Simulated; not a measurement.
# Zn2Ca2N2, r2SCAN: a self-consistent calculation at fixed positions

Program: an electronic-structure code (development build), plane waves with its own PAW datasets. The cell is a known structure type with other elements put in, at an estimated volume, with no exact symmetry. It was generated, and needn't be a real material.

## Input

Lengths are in Å, energies in eV and positions fractional. Keys for the starting density, mixing and convergence are left out.

```yaml
crystal:
  lattice:
    - [3.37163405, -0.07155425, -0.00117978]
    - [-0.07155425, 3.40921215, -0.01801678]
    - [-0.00249673, -0.03814365, 7.07588322]
  atoms:
    - { symbol: Zn, position: [0.962435, 0.542027, 0.119158] }
    - { symbol: Zn, position: [0.497538, 0.999599, 0.927227] }
    - { symbol: Ca, position: [0.024875, 0.532875, 0.635324] }
    - { symbol: Ca, position: [0.474938, 0.952624, 0.355484] }
    - { symbol: "N", position: [0.002109, 0.501991, 0.330852] }
    - { symbol: "N", position: [0.428823, 0.020716, 0.634839] }
kpoints:
  mp_grid: { grid: [5, 5, 3], shift: [0.5, 0.5, 0.5] }
magnetization:
  spin_polarized: false
scf:
  occupations: { method: fermi_dirac, width: 0.1225 }
  lower_state_search: "off"
hamiltonian:
  pseudopotentials: { kind: paw }
  xc: r2scan
basis:
  ecutwfc: 500
```

## Result

- Free energy: -11064.1391 eV per cell, -1844.0232 eV per atom (its zero depends on the PAW datasets)
- Energy extrapolated to zero smearing: -11064.0914 eV per cell
- Valence electrons: 54
- k-points at the start of the run: 38
- Spin: not polarised

Electrons near each atom are the smooth valence density's integral over a sphere (radii in Å: Zn 1.40, Ca 1.40, N 1.02). The spheres may overlap, only waves up to 11 Å⁻¹ are summed, and the values aren't ionic charges.

| Atom | Electrons |
|---|---|
| Zn 1 | 12.70 |
| Zn 2 | 11.27 |
| Ca 3 | 9.05 |
| Ca 4 | 9.17 |
| N 5 | 5.33 |
| N 6 | 4.93 |

Long-wave Fourier components of the smooth valence density, as its integral over the cell times exp(-iG·r), in electrons:

| h k l | d, Å | Re | Im |
|---|---|---|---|
| 0 0 1 | 7.076 | 1.32 | -3.56 |
| 0 0 2 | 3.538 | 1.30 | -2.62 |
| 0 1 0 | 3.407 | 0.16 | 5.08 |
| 1 0 0 | 3.369 | 0.13 | -1.71 |
| 0 1 -1 | 3.082 | -1.00 | -6.40 |
| 0 1 1 | 3.057 | 3.71 | 6.69 |
| 1 0 -1 | 3.043 | -3.95 | 9.69 |
| 1 0 1 | 3.041 | 1.03 | -2.54 |
| 0 1 -2 | 2.467 | 3.59 | -17.0 |
| 1 -1 0 | 2.448 | -28.5 | -4.79 |
| 1 0 -2 | 2.441 | -5.32 | 17.6 |
| 0 1 2 | 2.441 | 5.84 | 16.3 |
| 1 0 2 | 2.439 | -4.06 | -16.5 |
| 0 0 3 | 2.358 | 10.0 | 3.91 |

This state isn't known to be the ground state.
